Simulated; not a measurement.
# Bi2O4Br2Sr2, r2SCAN: a self-consistent calculation at fixed positions

Program: an electronic-structure code (development build), plane waves with its own PAW datasets. The cell is a slab in vacuum. It was generated, and needn't be a real material.

## Input

Lengths are in Å, energies in eV and positions fractional. Keys for the starting density, mixing and convergence are left out.

```yaml
crystal:
  lattice:
    - [5.737072, 0.0, 0.0]
    - [-0.048676, 10.903892, 0.0]
    - [0.0, 0.0, 19.21810932]
  atoms:
    - { symbol: Bi, position: [0.739503, 0.519742, 0.5513305] }
    - { symbol: Bi, position: [0.247781, 0.049603, 0.45120573] }
    - { symbol: O, position: [0.000682, 0.673699, 0.54603775] }
    - { symbol: O, position: [0.496631, 0.883452, 0.45216168] }
    - { symbol: O, position: [0.02082, 0.898569, 0.45782266] }
    - { symbol: O, position: [0.497236, 0.662854, 0.54619045] }
    - { symbol: Br, position: [0.746141, 0.182124, 0.55047634] }
    - { symbol: Br, position: [0.245945, 0.388817, 0.45136877] }
    - { symbol: Sr, position: [0.754313, 0.855383, 0.55770883] }
    - { symbol: Sr, position: [0.246901, 0.706158, 0.44229117] }
kpoints:
  mp_grid: { grid: [3, 2, 1], shift: [0.0, 0.5, 0.0] }
magnetization:
  spin_polarized: false
scf:
  occupations: { method: fermi_dirac }
  lower_state_search: "off"
hamiltonian:
  pseudopotentials: { kind: paw }
  xc: r2scan
efield:
  axis: 3
  dipole_correction: true
basis:
  ecutwfc: 500
```

## Result

- Free energy: -39795.5509 eV per cell, -3979.5551 eV per atom (its zero depends on the PAW datasets)
- Energy extrapolated to zero smearing: -39795.5464 eV per cell
- Valence electrons: 88
- k-points at the start of the run: 3
- Spin: not polarised

Electrons near each atom are the smooth valence density's integral over a sphere (radii in Å: Bi 1.40, O 0.95, Br 1.40, Sr 1.40). The spheres may overlap, only waves up to 11 Å⁻¹ are summed, and the values aren't ionic charges.

| Atom | Electrons |
|---|---|
| Bi 1 | 12.63 |
| Bi 2 | 12.60 |
| O 3 | 5.56 |
| O 4 | 5.54 |
| O 5 | 5.60 |
| O 6 | 5.59 |
| Br 7 | 6.02 |
| Br 8 | 6.03 |
| Sr 9 | 8.02 |
| Sr 10 | 8.05 |

Long-wave Fourier components of the smooth valence density, as the integral over the cell of the density times exp(-iG·r), in electrons:

| h k l | d, Å | Re | Im |
|---|---|---|---|
| 0 0 1 | 19.218 | -82.3 | 0.37 |
| 0 1 0 | 10.904 | 3.54 | 20.9 |
| 0 0 2 | 9.609 | 66.6 | -0.61 |
| 0 1 1 | 9.484 | -4.93 | -27.0 |
| 0 1 -1 | 9.484 | -1.88 | -12.2 |
| 0 1 2 | 7.209 | 5.87 | 30.0 |
| 0 1 -2 | 7.209 | 0.15 | 2.29 |
| 0 0 3 | 6.406 | -44.7 | 0.64 |
| 1 0 0 | 5.737 | -0.33 | -1.03 |
| 0 1 3 | 5.523 | -6.25 | -29.6 |
| 0 1 -3 | 5.523 | 1.47 | 7.52 |
| 1 0 1 | 5.497 | -15.7 | 0.96 |
| 1 0 -1 | 5.497 | 16.2 | 1.17 |
| 0 2 0 | 5.452 | 6.28 | -3.63 |

This state isn't known to be the ground state.
